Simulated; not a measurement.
# N2Ti2I, a composed functional: a self-consistent calculation at fixed positions

Program: an electronic-structure code (development build), plane waves with its own PAW datasets. The cell is a crystal's, with a point defect. It was generated, and needn't be a real material.

## Input

Lengths are in Å, energies in eV and positions fractional. Keys for the starting density, mixing and convergence are left out.

```yaml
crystal:
  lattice:
    - [3.97821, -0.00702, -0.009032]
    - [-0.006261, 3.547574, 0.004451]
    - [-0.020522, 0.01134, 9.007778]
  atoms:
    - { symbol: "N", position: [0.004283, 0.969441, 0.981404] }
    - { symbol: "N", position: [0.516224, 0.505051, 0.021436] }
    - { symbol: Ti, position: [0.990043, 0.514933, 0.085734] }
    - { symbol: Ti, position: [0.496604, 0.002952, 0.92485] }
    - { symbol: I, position: [0.989893, 0.004857, 0.308053] }
kpoints:
  mp_grid: { grid: [5, 5, 2], shift: [0.0, 0.0, 0.0] }
magnetization:
  spin_polarized: false
scf:
  occupations: { method: fermi_dirac, width: 0.0538 }
  lower_state_search: "off"
hamiltonian:
  pseudopotentials: { kind: paw }
  xc:
    exchange: { pbe: { weight: 1.0, kappa: 0.477, mu: 0.1513 } }
    correlation: pbe
basis:
  ecutwfc: 420
```

## Result

- Free energy: -13157.1941 eV per cell, -2631.4388 eV per atom (its zero depends on the PAW datasets)
- Energy extrapolated to zero smearing: -13157.1674 eV per cell
- Valence electrons: 51
- k-points at the start of the run: 26
- Spin: not polarised

Electrons near each atom are the smooth valence density's integral over a sphere (radii in Å: N 1.02, Ti 1.40, I 1.40). The spheres may overlap, only waves up to 11 Å⁻¹ are summed, and the values aren't ionic charges.

| Atom | Electrons |
|---|---|
| N 1 | 4.98 |
| N 2 | 4.97 |
| Ti 3 | 11.64 |
| Ti 4 | 11.40 |
| I 5 | 15.19 |

Long-wave Fourier components of the smooth valence density, as its integral over the cell times exp(-iG·r), in electrons:

| h k l | d, Å | Re | Im |
|---|---|---|---|
| 0 0 1 | 9.008 | 23.4 | -15.7 |
| 0 0 2 | 4.504 | 8.42 | 7.94 |
| 1 0 0 | 3.978 | 12.4 | 1.47 |
| 1 0 -1 | 3.645 | -5.49 | 18.1 |
| 1 0 1 | 3.633 | -3.27 | -17.4 |
| 0 1 0 | 3.547 | 11.5 | 1.15 |
| 0 1 1 | 3.304 | -3.63 | -0.46 |
| 0 1 -1 | 3.298 | -3.71 | 3.34 |
| 0 0 3 | 3.003 | 16.4 | 4.62 |
| 1 0 -2 | 2.988 | -8.64 | 3.66 |
| 1 0 2 | 2.975 | -8.16 | -3.87 |
| 0 1 2 | 2.790 | -5.51 | 20.5 |
| 0 1 -2 | 2.784 | -6.95 | -18.2 |
| 1 -1 0 | 2.652 | 2.15 | -1.37 |

This state isn't known to be the ground state.
